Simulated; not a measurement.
# Cu2O6V2, r2SCAN +U: a self-consistent calculation at fixed positions

Program: an electronic-structure code (development build), plane waves with its own PAW datasets. The cell is strained, with displaced atoms. It was generated, and needn't be a real material.

## Input

Lengths are in Å, energies in eV and positions fractional. Keys for the starting density, mixing and convergence are left out.

```yaml
crystal:
  lattice:
    - [2.328656, 3.99577, -0.07497]
    - [-2.502118, 4.095919, -0.029305]
    - [0.014649, -2.754145, 4.789805]
  atoms:
    - { symbol: Cu, position: [0.154451, 0.144868, 0.430381] }
    - { symbol: Cu, position: [0.86245, 0.862451, 0.567692] }
    - { symbol: O, position: [0.464819, 0.737071, 0.249019] }
    - { symbol: O, position: [0.043327, 0.482968, 0.246837] }
    - { symbol: O, position: [0.71925, 0.090147, 0.236564] }
    - { symbol: O, position: [0.570144, 0.289022, 0.764792] }
    - { symbol: O, position: [0.934565, 0.539628, 0.7743] }
    - { symbol: O, position: [0.291245, 0.93313, 0.757207] }
    - { symbol: V, position: [0.330715, 0.368858, 0.05362] }
    - { symbol: V, position: [0.624476, 0.663271, 0.926207] }
kpoints:
  mp_grid: { grid: [5, 5, 4], shift: [0.0, 0.0, 0.0] }
magnetization:
  spin_polarized: false
scf:
  occupations: { method: cold, width: 0.0154 }
  lower_state_search: "off"
hamiltonian:
  pseudopotentials: { kind: paw }
  xc: r2scan
  hubbard:
    projectors: all-electron-ortho-atomic
    sites:
      - { species: Cu, l: d, u_eff: 5.08 }
      - { species: V, l: d, u_eff: 4.88 }
basis:
  ecutwfc: 500
```

## Result

- Free energy: -22497.9900 eV per cell, -2249.7990 eV per atom (its zero depends on the PAW datasets)
- Energy extrapolated to zero smearing: -22497.9900 eV per cell
- Valence electrons: 100
- k-points at the start of the run: 51
- Spin: not polarised

Electrons near each atom are the smooth valence density's integral over a sphere (radii in Å: Cu 1.40, O 0.95, V 1.40). The spheres may overlap, only waves up to 11 Å⁻¹ are summed, and the values aren't ionic charges.

| Atom | Electrons |
|---|---|
| Cu 1 | 19.14 |
| Cu 2 | 19.15 |
| O 3 | 5.78 |
| O 4 | 5.78 |
| O 5 | 5.78 |
| O 6 | 5.83 |
| O 7 | 5.87 |
| O 8 | 5.90 |
| V 9 | 13.64 |
| V 10 | 14.58 |

Eigenvalues of the Hubbard occupation matrices (for one spin):

- Cu 1 3d: 0.93 0.95 0.99 0.99 0.99
- Cu 2 3d: 0.92 0.96 0.99 0.99 0.99
- V 9 3d: 0.24 0.30 0.30 0.35 0.37
- V 10 3d: 0.26 0.28 0.30 0.36 0.37

Long-wave Fourier components of the smooth valence density, as its integral over the cell times exp(-iG·r), in electrons:

| h k l | d, Å | Re | Im |
|---|---|---|---|
| 0 0 1 | 4.753 | -9.44 | 0.87 |
| 0 1 0 | 4.054 | 6.16 | 0.88 |
| 1 1 -1 | 3.915 | 4.88 | -1.66 |
| 1 0 0 | 3.883 | 5.87 | -0.80 |
| 0 1 -1 | 3.628 | -15.8 | 0.88 |
| 1 0 -1 | 3.579 | -14.1 | 0.95 |
| 1 1 0 | 3.479 | -14.4 | -0.77 |
| 0 1 1 | 2.729 | -35.8 | 0.36 |
| 1 1 -2 | 2.708 | -36.5 | 5.17 |
| 1 0 1 | 2.643 | -34.1 | -1.06 |
| 1 -1 0 | 2.413 | 26.6 | 1.36 |
| 1 2 -1 | 2.397 | 30.7 | -2.44 |
| 0 0 2 | 2.377 | 4.15 | 2.72 |
| 1 0 -2 | 2.368 | -1.66 | -1.09 |

This state isn't known to be the ground state.
